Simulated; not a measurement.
# CaPdBi, PBE0: a self-consistent calculation at fixed positions

Program: an electronic-structure code (development build), plane waves with its own PAW datasets. The cell is a known structure type with other elements put in, then strained and with its atoms displaced. It was generated, and needn't be a real material.

## Input

Lengths are in Å, energies in eV and positions fractional. Keys for the starting density, mixing and convergence are left out.

```yaml
crystal:
  lattice:
    - [0.014058, 3.358013, 3.493384]
    - [3.392172, 0.113423, 3.39402]
    - [3.472519, 3.338995, 0.033076]
  atoms:
    - { symbol: Ca, position: [0.946021, 0.005869, 0.05529] }
    - { symbol: Pd, position: [0.257534, 0.370674, 0.151731] }
    - { symbol: Bi, position: [0.446278, 0.633901, 0.422156] }
kpoints:
  mp_grid: { grid: [3, 3, 3], shift: [0, 0, 0] }
magnetization:
  spin_polarized: false
scf:
  occupations: { method: fermi_dirac }
hamiltonian:
  pseudopotentials: { kind: paw }
  xc: pbe0
basis:
  ecutwfc: 420
```

## Result

The hybrid ran on the mesh above. Its free energy and density were then corrected to a 5×5×5 mesh, by adding the change that a PBE run showed between the two meshes.

- Free energy: -21191.2199 eV per cell, -7063.7400 eV per atom (its zero depends on the PAW datasets)
- Valence electrons: 43
- k-points at the start of the run: 14
- Spin: not polarised

Electrons near each atom are the smooth valence density's integral over a sphere (radii in Å: Ca 1.40, Pd 1.40, Bi 1.40). The spheres may overlap, only waves up to 11 Å⁻¹ are summed, and the values aren't ionic charges.

| Atom | Electrons |
|---|---|
| Ca 1 | 8.63 |
| Pd 2 | 17.42 |
| Bi 3 | 12.95 |

Long-wave Fourier components of the smooth valence density, as its integral over the cell times exp(-iG·r), in electrons:

| h k l | d, Å | Re | Im |
|---|---|---|---|
| 1 1 1 | 3.966 | -0.69 | 13.6 |
| 1 0 0 | 3.941 | -3.82 | -15.0 |
| 0 0 1 | 3.911 | 5.57 | -18.4 |
| 0 1 0 | 3.789 | -9.35 | -2.81 |
| 1 1 0 | 3.425 | 4.87 | 6.79 |
| 0 1 1 | 3.424 | 1.45 | -3.61 |
| 1 0 1 | 3.289 | 1.31 | -0.45 |
| 1 0 -1 | 2.446 | 17.2 | -3.92 |
| 2 1 1 | 2.421 | 19.2 | 0.99 |
| 1 1 2 | 2.407 | 18.1 | 4.88 |
| 1 2 1 | 2.397 | 13.8 | -12.5 |
| 1 -1 0 | 2.339 | 13.1 | 12.8 |
| 0 1 -1 | 2.326 | 7.26 | -13.0 |
| 2 1 0 | 2.087 | 4.43 | 8.21 |

This state isn't known to be the ground state.
